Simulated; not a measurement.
# Ga2Se4Tl2, r2SCAN: a self-consistent calculation at fixed positions

Program: an electronic-structure code (development build), plane waves with its own PAW datasets. The cell is a known structure type with other elements put in, then strained and with its atoms displaced. It was generated, and needn't be a real material.

## Input

Lengths are in Å, energies in eV and positions fractional. Keys for the starting density, mixing and convergence are left out.

```yaml
crystal:
  lattice:
    - [0.103085, -0.03927, 6.658253]
    - [4.226222, -4.101898, 3.416519]
    - [3.994262, 3.973023, -3.28995]
  atoms:
    - { symbol: Ga, position: [0.762552, 0.494124, 0.507892] }
    - { symbol: Ga, position: [0.25624, 0.498831, 0.501479] }
    - { symbol: Se, position: [0.680623, 0.49561, 0.845233] }
    - { symbol: Se, position: [0.172378, 0.155193, 0.502586] }
    - { symbol: Se, position: [0.319119, 0.507314, 0.157711] }
    - { symbol: Se, position: [0.828951, 0.835845, 0.499958] }
    - { symbol: Tl, position: [0.238654, 0.009553, 0.992631] }
    - { symbol: Tl, position: [0.75856, 0.995787, 0.998159] }
kpoints:
  mp_grid: { grid: [4, 3, 3], shift: [0.5, 0.5, 0.0] }
magnetization:
  spin_polarized: false
scf:
  occupations: { method: fermi_dirac }
  lower_state_search: "off"
hamiltonian:
  pseudopotentials: { kind: paw }
  xc: r2scan
basis:
  ecutwfc: 500
```

## Result

- Free energy: -52415.0718 eV per cell, -6551.8840 eV per atom (its zero depends on the PAW datasets)
- Energy extrapolated to zero smearing: -52415.0716 eV per cell
- Valence electrons: 116
- k-points at the start of the run: 18
- Spin: not polarised

Electrons near each atom are the smooth valence density's integral over a sphere (radii in Å: Ga 1.40, Se 1.40, Tl 1.40). The spheres may overlap, only waves up to 11 Å⁻¹ are summed, and the values aren't ionic charges.

| Atom | Electrons |
|---|---|
| Ga 1 | 11.83 |
| Ga 2 | 11.82 |
| Se 3 | 14.98 |
| Se 4 | 14.96 |
| Se 5 | 14.96 |
| Se 6 | 14.97 |
| Tl 7 | 11.14 |
| Tl 8 | 11.13 |

Long-wave Fourier components of the smooth valence density, as its integral over the cell times exp(-iG·r), in electrons:

| h k l | d, Å | Re | Im |
|---|---|---|---|
| 0 1 0 | 5.835 | -14.8 | -0.17 |
| 0 0 1 | 5.655 | -14.3 | 1.34 |
| 1 1 0 | 5.250 | -0.68 | -0.43 |
| 1 1 -1 | 5.153 | -0.47 | 0.43 |
| 1 0 0 | 5.097 | 3.10 | -0.08 |
| 1 0 -1 | 5.096 | 2.03 | 0.07 |
| 0 1 1 | 4.107 | 11.6 | 0.04 |
| 0 1 -1 | 4.016 | 9.45 | -0.26 |
| 2 1 -1 | 3.328 | 12.4 | 2.38 |
| 1 2 0 | 3.283 | -34.8 | -0.99 |
| 1 2 -1 | 3.235 | 33.2 | 1.33 |
| 1 1 1 | 3.204 | 34.9 | -0.23 |
| 1 -1 -1 | 3.193 | -33.6 | 0.29 |
| 1 -1 0 | 3.171 | 32.2 | -0.55 |

This state isn't known to be the ground state.
